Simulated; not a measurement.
# O6Pb2TeMn, PBE: a self-consistent calculation at fixed positions

Program: an electronic-structure code (development build), plane waves with its own PAW datasets. The cell is a known structure type with other elements put in, then strained and with its atoms displaced. It was generated, and needn't be a real material.

## Input

Lengths are in Å, energies in eV and positions fractional. Keys for the starting density, mixing and convergence are left out.

```yaml
crystal:
  lattice:
    - [0.127884, 4.062238, 4.115478]
    - [4.171319, -0.012866, 4.256229]
    - [4.028885, 4.060555, 0.129567]
  atoms:
    - { symbol: O, position: [0.726115, 0.219784, 0.284929] }
    - { symbol: O, position: [0.252244, 0.749098, 0.24501] }
    - { symbol: O, position: [0.247315, 0.744117, 0.737167] }
    - { symbol: O, position: [0.750238, 0.220576, 0.739731] }
    - { symbol: O, position: [0.274956, 0.238301, 0.746858] }
    - { symbol: O, position: [0.781144, 0.697963, 0.277218] }
    - { symbol: Pb, position: [0.24775, 0.2092, 0.315554] }
    - { symbol: Pb, position: [0.770509, 0.737029, 0.768566] }
    - { symbol: Te, position: [0.531222, 0.518121, 0.505961] }
    - { symbol: Mn, position: [0.00032, 0.998662, 0.994223] }
kpoints:
  mp_grid: { grid: [4, 4, 4], shift: [0.0, 0.0, 0.0] }
magnetization:
  spin_polarized: false
scf:
  occupations: { method: fermi_dirac }
  lower_state_search: "off"
hamiltonian:
  pseudopotentials: { kind: paw }
  xc: pbe
basis:
  ecutwfc: 420
```

## Result

- Free energy: -38088.9886 eV per cell, -3808.8989 eV per atom (its zero depends on the PAW datasets)
- Energy extrapolated to zero smearing: -38088.8217 eV per cell
- Valence electrons: 95
- k-points at the start of the run: 36
- Spin: not polarised

Electrons near each atom are the smooth valence density's integral over a sphere (radii in Å: O 0.95, Pb 1.40, Te 1.40, Mn 1.40). The spheres may overlap, only waves up to 11 Å⁻¹ are summed, and the values aren't ionic charges.

| Atom | Electrons |
|---|---|
| O 1 | 5.57 |
| O 2 | 5.57 |
| O 3 | 5.76 |
| O 4 | 5.74 |
| O 5 | 5.55 |
| O 6 | 5.81 |
| Pb 7 | 11.77 |
| Pb 8 | 11.73 |
| Te 9 | 15.20 |
| Mn 10 | 14.57 |

Long-wave Fourier components of the smooth valence density, as its integral over the cell times exp(-iG·r), in electrons:

| h k l | d, Å | Re | Im |
|---|---|---|---|
| 0 1 0 | 4.817 | 2.65 | 1.62 |
| 1 1 1 | 4.797 | -0.61 | 4.37 |
| 1 0 0 | 4.601 | 1.49 | 2.03 |
| 0 0 1 | 4.598 | -5.29 | 1.79 |
| 1 1 0 | 4.114 | 14.1 | -2.83 |
| 1 0 1 | 4.068 | 14.8 | 0.96 |
| 0 1 1 | 4.029 | 14.3 | 2.91 |
| 1 2 1 | 2.979 | 24.2 | -4.73 |
| 0 1 -1 | 2.896 | 23.0 | 3.64 |
| 2 1 1 | 2.889 | 23.0 | -4.43 |
| 1 -1 0 | 2.868 | 23.3 | -6.01 |
| 1 1 2 | 2.858 | 22.5 | -11.3 |
| 1 0 -1 | 2.788 | 23.3 | 0.09 |
| 1 2 0 | 2.523 | 4.01 | 3.70 |

This state isn't known to be the ground state.
